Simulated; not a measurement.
# TlAlF4Cl, PBE with spin-orbit coupling: a self-consistent calculation at fixed positions

Program: an electronic-structure code (development build), plane waves with its own PAW datasets. The cell is a crystal's, with a point defect. It was generated, and needn't be a real material.

## Input

Lengths are in Å, energies in eV and positions fractional. Keys for the starting density, mixing and convergence are left out.

```yaml
crystal:
  lattice:
    - [3.963681, -0.007731, -0.012992]
    - [-0.007731, 3.945511, 0.01541]
    - [-0.022925, 0.027191, 7.06032]
  atoms:
    - { symbol: Tl, position: [0.004465, 0.959267, 0.004031] }
    - { symbol: Al, position: [0.498429, 0.469154, 0.486739] }
    - { symbol: F, position: [0.522212, 0.045483, 0.498453] }
    - { symbol: F, position: [0.965735, 0.441928, 0.521375] }
    - { symbol: F, position: [0.569716, 0.493194, 0.215048] }
    - { symbol: F, position: [0.503554, 0.460258, 0.824454] }
    - { symbol: Cl, position: [0.977702, 0.035356, 0.381499] }
kpoints:
  mp_grid: { grid: [5, 5, 3], shift: [0.0, 0.5, 0.5] }
magnetization:
  noncollinear: true
  spin_orbit: true
scf:
  occupations: { method: gaussian, width: 0.028 }
hamiltonian:
  pseudopotentials: { kind: paw_fr }
  xc: pbe
basis:
  ecutwfc: 420
```

## Result

- Free energy: -16328.5300 eV per cell, -2332.6471 eV per atom (its zero depends on the PAW datasets)
- Energy extrapolated to zero smearing: -16328.5274 eV per cell
- Valence electrons: 51
- k-points at the start of the run: 38
- Spin: spinor wavefunctions, with every site's spin moment under 0.01 μB

Electrons near each atom are the smooth valence density's integral over a sphere (radii in Å: Tl 1.40, Al 1.40, F 0.96, Cl 1.28). The spheres may overlap, only waves up to 11 Å⁻¹ are summed, and the values aren't ionic charges.

| Atom | Electrons |
|---|---|
| Tl 1 | 11.10 |
| Al 2 | 3.12 |
| F 3 | 6.84 |
| F 4 | 6.78 |
| F 5 | 6.67 |
| F 6 | 6.60 |
| Cl 7 | 6.46 |

Long-wave Fourier components of the smooth valence density, as its integral over the cell times exp(-iG·r), in electrons:

| h k l | d, Å | Re | Im |
|---|---|---|---|
| 0 0 1 | 7.060 | -3.97 | -4.35 |
| 1 0 0 | 3.964 | 0.68 | 5.28 |
| 0 1 0 | 3.945 | 0.25 | -4.69 |
| 0 0 2 | 3.530 | 11.3 | 4.86 |
| 1 0 -1 | 3.466 | -0.76 | 0.11 |
| 0 1 1 | 3.455 | 1.85 | 2.73 |
| 1 0 1 | 3.447 | 4.29 | -4.26 |
| 0 1 -1 | 3.433 | 0.36 | 8.78 |
| 1 -1 0 | 2.802 | 8.81 | -4.82 |
| 1 1 0 | 2.791 | 10.4 | -0.25 |
| 1 0 -2 | 2.645 | 12.3 | 0.62 |
| 0 1 2 | 2.641 | 14.9 | 1.22 |
| 1 0 2 | 2.628 | 13.6 | -1.53 |
| 0 1 -2 | 2.621 | 12.5 | -2.70 |

A later search on this cell and these settings reached a state 23 meV per atom lower, so the state above isn't the ground state.
